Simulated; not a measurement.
# Se4Cu4Bi4S, r2SCAN: a self-consistent calculation at fixed positions

Program: an electronic-structure code (development build), plane waves with its own PAW datasets. The cell is a crystal's, with a point defect. It was generated, and needn't be a real material.

## Input

Lengths are in Å, energies in eV and positions fractional. Keys for the starting density, mixing and convergence are left out.

```yaml
crystal:
  lattice:
    - [7.68368, 0.005667, -0.008016]
    - [0.003516, 4.773935, 0.043165]
    - [-0.009318, 0.080885, 8.874113]
  atoms:
    - { symbol: Se, position: [0.315993, 0.204301, 0.112421] }
    - { symbol: Se, position: [0.187224, 0.744739, 0.639212] }
    - { symbol: Se, position: [0.835088, 0.197358, 0.402311] }
    - { symbol: Se, position: [0.697703, 0.823029, 0.929541] }
    - { symbol: Cu, position: [0.681959, 0.259479, 0.110396] }
    - { symbol: Cu, position: [0.793894, 0.748285, 0.545644] }
    - { symbol: Cu, position: [0.162058, 0.293842, 0.417488] }
    - { symbol: Cu, position: [0.333947, 0.715501, 0.923578] }
    - { symbol: Bi, position: [0.470072, 0.239193, 0.67924] }
    - { symbol: Bi, position: [0.987346, 0.736288, 0.17111] }
    - { symbol: Bi, position: [0.00336, 0.206733, 0.828716] }
    - { symbol: Bi, position: [0.484537, 0.751421, 0.329951] }
    - { symbol: S, position: [0.950873, 0.220701, 0.141965] }
kpoints:
  mp_grid: { grid: [3, 4, 2], shift: [0.5, 0.0, 0.5] }
magnetization:
  spin_polarized: false
scf:
  occupations: { method: fermi_dirac, width: 0.0828 }
  lower_state_search: "off"
hamiltonian:
  pseudopotentials: { kind: paw }
  xc: r2scan
total_charge: -2
basis:
  ecutwfc: 500
```

## Result

- Free energy: -98961.6239 eV per cell, -7612.4326 eV per atom (its zero depends on the PAW datasets)
- Energy extrapolated to zero smearing: -98961.5441 eV per cell
- Valence electrons: 208
- k-points at the start of the run: 12
- Spin: not polarised

Electrons near each atom are the smooth valence density's integral over a sphere (radii in Å: Se 1.40, Cu 1.40, Bi 1.40, S 1.32). The spheres may overlap, only waves up to 11 Å⁻¹ are summed, and the values aren't ionic charges.

| Atom | Electrons |
|---|---|
| Se 1 | 14.92 |
| Se 2 | 14.90 |
| Se 3 | 15.06 |
| Se 4 | 14.96 |
| Cu 5 | 18.57 |
| Cu 6 | 18.16 |
| Cu 7 | 18.16 |
| Cu 8 | 18.08 |
| Bi 9 | 12.70 |
| Bi 10 | 12.99 |
| Bi 11 | 12.71 |
| Bi 12 | 12.70 |
| S 13 | 5.90 |

Long-wave Fourier components of the smooth valence density, as its integral over the cell times exp(-iG·r), in electrons:

| h k l | d, Å | Re | Im |
|---|---|---|---|
| 0 0 1 | 8.873 | 3.91 | -11.4 |
| 1 0 0 | 7.684 | 5.54 | 0.96 |
| 1 0 -1 | 5.815 | -29.5 | 3.67 |
| 1 0 1 | 5.802 | -7.18 | -5.42 |
| 0 1 0 | 4.773 | 8.04 | -3.61 |
| 0 0 2 | 4.436 | 22.3 | -4.07 |
| 0 1 1 | 4.236 | -20.7 | 1.32 |
| 0 1 -1 | 4.172 | 32.8 | -2.19 |
| 1 1 0 | 4.057 | -0.98 | 3.25 |
| 1 -1 0 | 4.052 | 1.35 | 20.1 |
| 1 0 -2 | 3.846 | -5.25 | 9.45 |
| 2 0 0 | 3.842 | -31.1 | 8.30 |
| 1 0 2 | 3.838 | 5.00 | 17.0 |
| 1 1 1 | 3.710 | 12.3 | 4.42 |

This state isn't known to be the ground state.
